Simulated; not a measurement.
# H16Na4Ga4, r2SCAN: a self-consistent calculation at fixed positions

Program: an electronic-structure code (development build), plane waves with its own PAW datasets. The cell is strained, with displaced atoms. It was generated, and needn't be a real material.

## Input

Lengths are in Å, energies in eV and positions fractional. Keys for the starting density, mixing and convergence are left out.

```yaml
crystal:
  lattice:
    - [3.483791, 3.150948, 6.94094]
    - [3.481437, -3.186413, 0.017425]
    - [3.430964, 3.169537, -6.923127]
  atoms:
    - { symbol: H, position: [0.213008, 0.177464, 0.972867] }
    - { symbol: H, position: [0.725533, 0.185263, 0.464846] }
    - { symbol: H, position: [0.279329, 0.839506, 0.518093] }
    - { symbol: H, position: [0.791727, 0.774347, 0.036392] }
    - { symbol: H, position: [0.472604, 0.168554, 0.731683] }
    - { symbol: H, position: [0.948739, 0.189237, 0.215762] }
    - { symbol: H, position: [0.011674, 0.809572, 0.784527] }
    - { symbol: H, position: [0.506436, 0.823183, 0.26896] }
    - { symbol: H, position: [0.059305, 0.313002, 0.627524] }
    - { symbol: H, position: [0.517764, 0.295061, 0.098049] }
    - { symbol: H, position: [0.117273, 0.677031, 0.187122] }
    - { symbol: H, position: [0.608122, 0.697408, 0.675705] }
    - { symbol: H, position: [0.442852, 0.722497, 0.853663] }
    - { symbol: H, position: [0.949001, 0.686024, 0.375247] }
    - { symbol: H, position: [0.387214, 0.261385, 0.306749] }
    - { symbol: H, position: [0.891485, 0.32472, 0.796555] }
    - { symbol: Na, position: [0.293433, 0.655663, 0.071519] }
    - { symbol: Na, position: [0.791011, 0.655517, 0.546219] }
    - { symbol: Na, position: [0.202017, 0.364824, 0.463579] }
    - { symbol: Na, position: [0.704222, 0.354876, 0.929332] }
    - { symbol: Ga, position: [0.066355, 0.168025, 0.79736] }
    - { symbol: Ga, position: [0.544954, 0.186246, 0.296738] }
    - { symbol: Ga, position: [0.470067, 0.870995, 0.745362] }
    - { symbol: Ga, position: [0.971187, 0.795235, 0.214018] }
kpoints:
  mp_grid: { grid: [3, 4, 3], shift: [0.5, 0.5, 0.5] }
magnetization:
  spin_polarized: false
scf:
  occupations: { method: fermi_dirac }
  lower_state_search: "off"
hamiltonian:
  pseudopotentials: { kind: paw }
  xc: r2scan
basis:
  ecutwfc: 500
```

## Result

- Free energy: -21370.5530 eV per cell, -890.4397 eV per atom (its zero depends on the PAW datasets)
- Energy extrapolated to zero smearing: -21370.5530 eV per cell
- Valence electrons: 104
- k-points at the start of the run: 18
- Spin: not polarised

Electrons near each atom are the smooth valence density's integral over a sphere (radii in Å: H 0.66, Na 1.40, Ga 1.40). The spheres may overlap, only waves up to 11 Å⁻¹ are summed, and the values aren't ionic charges.

| Atom | Electrons |
|---|---|
| H 1 | 0.71 |
| H 2 | 0.66 |
| H 3 | 0.60 |
| H 4 | 0.67 |
| H 5 | 0.78 |
| H 6 | 0.62 |
| H 7 | 0.64 |
| H 8 | 0.66 |
| H 9 | 0.72 |
| H 10 | 0.67 |
| H 11 | 0.79 |
| H 12 | 0.68 |
| H 13 | 0.95 |
| H 14 | 0.74 |
| H 15 | 0.80 |
| H 16 | 0.70 |
| Na 17 | 8.24 |
| Na 18 | 8.22 |
| Na 19 | 8.22 |
| Na 20 | 8.22 |
| Ga 21 | 12.55 |
| Ga 22 | 12.58 |
| Ga 23 | 12.88 |
| Ga 24 | 12.58 |

Long-wave Fourier components of the smooth valence density, as the integral over the cell of the density times exp(-iG·r), in electrons:

| h k l | d, Å | Re | Im |
|---|---|---|---|
| 1 0 0 | 7.752 | -0.47 | -1.76 |
| 0 0 1 | 7.730 | 1.37 | 0.76 |
| 1 0 -1 | 6.932 | -0.04 | -0.15 |
| 0 1 0 | 4.701 | 2.64 | -0.15 |
| 1 0 1 | 4.665 | 1.46 | -3.19 |
| 1 1 0 | 4.166 | -5.52 | 1.32 |
| 0 1 1 | 4.147 | 5.19 | 6.77 |
| 2 0 -1 | 4.146 | -1.17 | 2.38 |
| 1 0 -2 | 4.136 | 4.94 | 5.08 |
| 1 1 -1 | 3.903 | -18.2 | 1.06 |
| 0 1 -1 | 3.897 | -2.23 | -3.07 |
| 1 -1 0 | 3.888 | -2.97 | -5.08 |
| 1 -1 -1 | 3.878 | 12.7 | -1.82 |
| 2 0 0 | 3.876 | 13.5 | -5.32 |

This state isn't known to be the ground state.
